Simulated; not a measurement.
# Pd4Sb4Se4, PBE: a self-consistent calculation at fixed positions

Program: an electronic-structure code (development build), plane waves with its own PAW datasets. The cell is disordered. It was generated, and needn't be a real material.

## Input

Lengths are in Å, energies in eV and positions fractional. Keys for the starting density, mixing and convergence are left out.

```yaml
crystal:
  lattice:
    - [6.77355, -0.078177, 0.403367]
    - [-0.591347, 7.369998, 0.557453]
    - [-0.418908, 0.271697, 5.778836]
  atoms:
    - { symbol: Pd, position: [0.807799, 0.498187, 0.675937] }
    - { symbol: Pd, position: [0.256153, 0.52564, 0.678808] }
    - { symbol: Pd, position: [0.623787, 0.026949, 0.366] }
    - { symbol: Pd, position: [0.30311, 0.332922, 0.14819] }
    - { symbol: Sb, position: [0.758995, 0.406445, 0.189694] }
    - { symbol: Sb, position: [0.586876, 0.798375, 0.822374] }
    - { symbol: Sb, position: [0.955678, 0.153752, 0.912291] }
    - { symbol: Sb, position: [0.045611, 0.856739, 0.642168] }
    - { symbol: Se, position: [0.871607, 0.78347, 0.195037] }
    - { symbol: Se, position: [0.24267, 0.944995, 0.17493] }
    - { symbol: Se, position: [0.48628, 0.663699, 0.287516] }
    - { symbol: Se, position: [0.322263, 0.165157, 0.616031] }
kpoints:
  mp_grid: { grid: [3, 3, 3], shift: [0.5, 0.0, 0.0] }
magnetization:
  spin_polarized: false
scf:
  occupations: { method: fermi_dirac }
  lower_state_search: "off"
hamiltonian:
  pseudopotentials: { kind: paw }
  xc: pbe
basis:
  ecutwfc: 420
```

## Result

- Free energy: -75703.2261 eV per cell, -6308.6022 eV per atom (its zero depends on the PAW datasets)
- Energy extrapolated to zero smearing: -75703.1023 eV per cell
- Valence electrons: 196
- k-points at the start of the run: 14
- Spin: not polarised

Electrons near each atom are the smooth valence density's integral over a sphere (radii in Å: Pd 1.40, Sb 1.40, Se 1.40). The spheres may overlap, only waves up to 11 Å⁻¹ are summed, and the values aren't ionic charges.

| Atom | Electrons |
|---|---|
| Pd 1 | 17.05 |
| Pd 2 | 17.00 |
| Pd 3 | 17.06 |
| Pd 4 | 16.98 |
| Sb 5 | 12.94 |
| Sb 6 | 12.88 |
| Sb 7 | 12.95 |
| Sb 8 | 12.92 |
| Se 9 | 14.95 |
| Se 10 | 14.87 |
| Se 11 | 14.90 |
| Se 12 | 14.82 |

Long-wave Fourier components of the smooth valence density, as its integral over the cell times exp(-iG·r), in electrons:

| h k l | d, Å | Re | Im |
|---|---|---|---|
| 0 1 0 | 7.327 | 0.75 | 9.45 |
| 1 0 0 | 6.761 | -7.28 | -3.65 |
| 0 0 1 | 5.753 | -4.69 | -10.2 |
| 1 -1 0 | 5.195 | 20.3 | -4.64 |
| 0 1 1 | 4.832 | 3.83 | -19.1 |
| 1 1 0 | 4.769 | -13.0 | -7.67 |
| 1 0 -1 | 4.387 | 3.49 | -17.4 |
| 1 0 1 | 4.376 | 18.6 | 23.1 |
| 0 1 -1 | 4.270 | -1.93 | 7.08 |
| 1 -1 -1 | 4.045 | 20.2 | 12.8 |
| 1 1 1 | 3.827 | 11.1 | -18.4 |
| 1 -1 1 | 3.691 | 6.55 | 6.47 |
| 0 2 0 | 3.664 | 8.23 | 10.0 |
| 1 1 -1 | 3.534 | 5.26 | -12.3 |

This state isn't known to be the ground state.
